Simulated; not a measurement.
# P2Rh2Se6, PBE +U: a self-consistent calculation at fixed positions

Program: an electronic-structure code (development build), plane waves with its own PAW datasets. The cell is a known structure type with other elements put in, at an estimated volume. It was generated, and needn't be a real material.

## Input

Lengths are in Å, energies in eV and positions fractional. Keys for the starting density, mixing and convergence are left out.

```yaml
crystal:
  lattice:
    - [6.384269, 0.0, 0.0]
    - [-3.192134, 5.52894, 0.0]
    - [-3.192134, 1.84298, 6.725646]
  atoms:
    - { symbol: P, position: [0.5569, 0.4431, 0.6707] }
    - { symbol: Rh, position: [0.8313, 0.1687, 0.4939] }
    - { symbol: Rh, position: [0.1658, 0.8342, 0.4974] }
    - { symbol: Se, position: [0.5697, 0.0582, 0.7438] }
    - { symbol: Se, position: [0.9418, 0.7677, 0.7438] }
    - { symbol: Se, position: [0.2323, 0.4303, 0.7438] }
    - { symbol: P, position: [0.4437, 0.5563, 0.3311] }
    - { symbol: Se, position: [0.4115, 0.917, 0.24] }
    - { symbol: Se, position: [0.083, 0.2545, 0.24] }
    - { symbol: Se, position: [0.7455, 0.5885, 0.24] }
kpoints:
  mp_grid: { grid: [4, 4, 3], shift: [0.5, 0.5, 0.5] }
magnetization:
  spin_polarized: true
scf:
  occupations: { method: fermi_dirac, width: 0.0612 }
hamiltonian:
  pseudopotentials: { kind: paw }
  xc: pbe
  hubbard:
    projectors: all-electron-ortho-atomic
    sites: [{ species: Rh, l: d, u_eff: 1.58 }]
    double_counting: amf
basis:
  ecutwfc: 420
```

## Result

- Free energy: -47133.3508 eV per cell, -4713.3351 eV per atom (its zero depends on the PAW datasets)
- Energy extrapolated to zero smearing: -47133.3191 eV per cell
- Valence electrons: 140
- k-points at the start of the run: 24
- Spin: collinear, with every site's spin moment under 0.01 μB

Electrons near each atom are the smooth valence density's integral over a sphere (radii in Å: P 1.39, Rh 1.40, Se 1.40). The spheres may overlap, only waves up to 11 Å⁻¹ are summed, and the values aren't ionic charges.

| Atom | Electrons |
|---|---|
| P 1 | 4.71 |
| Rh 2 | 15.94 |
| Rh 3 | 16.05 |
| Se 4 | 14.93 |
| Se 5 | 14.93 |
| Se 6 | 14.93 |
| P 7 | 5.04 |
| Se 8 | 15.02 |
| Se 9 | 15.02 |
| Se 10 | 15.02 |

Long-wave Fourier components of the smooth valence density, as its integral over the cell times exp(-iG·r), in electrons:

| h k l | d, Å | Re | Im |
|---|---|---|---|
| 0 0 1 | 6.726 | -33.5 | -0.79 |
| 0 1 0 | 5.332 | 9.64 | 3.16 |
| 1 0 0 | 5.332 | 9.64 | -3.16 |
| 1 -1 -1 | 5.332 | 9.64 | 3.16 |
| 0 1 1 | 4.848 | -11.9 | 1.67 |
| 1 0 -1 | 4.848 | -11.9 | -1.67 |
| 1 -1 0 | 4.848 | -11.9 | 1.67 |
| 0 1 -1 | 3.726 | -9.20 | -1.47 |
| 1 0 1 | 3.726 | -9.20 | 1.47 |
| 1 -1 -2 | 3.726 | -9.20 | -1.47 |
| 0 0 2 | 3.363 | -47.9 | -5.77 |
| 0 1 2 | 3.260 | 11.3 | -2.28 |
| 1 -1 1 | 3.260 | 11.3 | -2.28 |
| 1 0 -2 | 3.260 | 11.3 | 2.28 |

This state isn't known to be the ground state.
